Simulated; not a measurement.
# BrBa2As2, a composed functional: a self-consistent calculation at fixed positions

Program: an electronic-structure code (development build), plane waves with its own PAW datasets. The cell is a known structure type with other elements put in, at an estimated volume. It was generated, and needn't be a real material.

## Input

Lengths are in Å, energies in eV and positions fractional. Keys for the starting density, mixing and convergence are left out.

```yaml
crystal:
  lattice:
    - [2.256326, 3.908071, 0.0]
    - [-2.256326, 3.908071, 0.0]
    - [0.0, -2.60538, 9.425527]
  atoms:
    - { symbol: Br, position: [0.5, 0.5, 0.5] }
    - { symbol: Ba, position: [0.70939, 0.70939, 0.12817] }
    - { symbol: Ba, position: [0.29061, 0.29061, 0.87183] }
    - { symbol: As, position: [0.09377, 0.09377, 0.28131] }
    - { symbol: As, position: [0.90623, 0.90623, 0.71869] }
kpoints:
  mp_grid: { grid: [3, 3, 1], shift: [0, 0, 0] }
magnetization:
  spin_polarized: false
scf:
  occupations: { method: gaussian, width: 0.0233 }
hamiltonian:
  pseudopotentials: { kind: paw }
  xc:
    exchange: pbe
    correlation: pbe
    exx: { coeff: 0.481, omega: 0.211 }
basis:
  ecutwfc: 420
```

## Result

The hybrid ran on the mesh above. Its free energy and density were then corrected to a 5×5×2 mesh, by adding the change that a PBE run showed between the two meshes.

- Free energy: -24419.2188 eV per cell, -4883.8438 eV per atom (its zero depends on the PAW datasets)
- Valence electrons: 57
- k-points at the start of the run: 4
- Spin: not polarised

Electrons near each atom are the smooth valence density's integral over a sphere (radii in Å: Br 1.40, Ba 1.40, As 1.40). The spheres may overlap, only waves up to 11 Å⁻¹ are summed, and the values aren't ionic charges.

| Atom | Electrons |
|---|---|
| Br 1 | 5.83 |
| Ba 2 | 7.47 |
| Ba 3 | 7.47 |
| As 4 | 13.85 |
| As 5 | 13.85 |

Long-wave Fourier components of the smooth valence density, as its integral over the cell times exp(-iG·r), in electrons:

| h k l | d, Å | Re | Im |
|---|---|---|---|
| 0 0 1 | 9.425 | -0.04 | 0.00 |
| 0 0 2 | 4.713 | -19.0 | 0.00 |
| 0 1 0 | 3.871 | 12.8 | 0.00 |
| 1 1 -1 | 3.871 | 12.8 | 0.00 |
| 1 0 0 | 3.871 | 12.8 | 0.00 |
| 0 1 -1 | 3.767 | 4.52 | 0.00 |
| 1 1 0 | 3.767 | 4.53 | 0.00 |
| 1 0 -1 | 3.767 | 4.52 | 0.00 |
| 0 1 1 | 3.420 | -7.35 | 0.00 |
| 1 1 -2 | 3.420 | -7.34 | 0.00 |
| 1 0 1 | 3.420 | -7.35 | 0.00 |
| 1 1 1 | 3.215 | -31.0 | 0.00 |
| 0 1 -2 | 3.215 | -31.0 | 0.00 |
| 1 0 -2 | 3.215 | -31.0 | 0.00 |

This state isn't known to be the ground state.
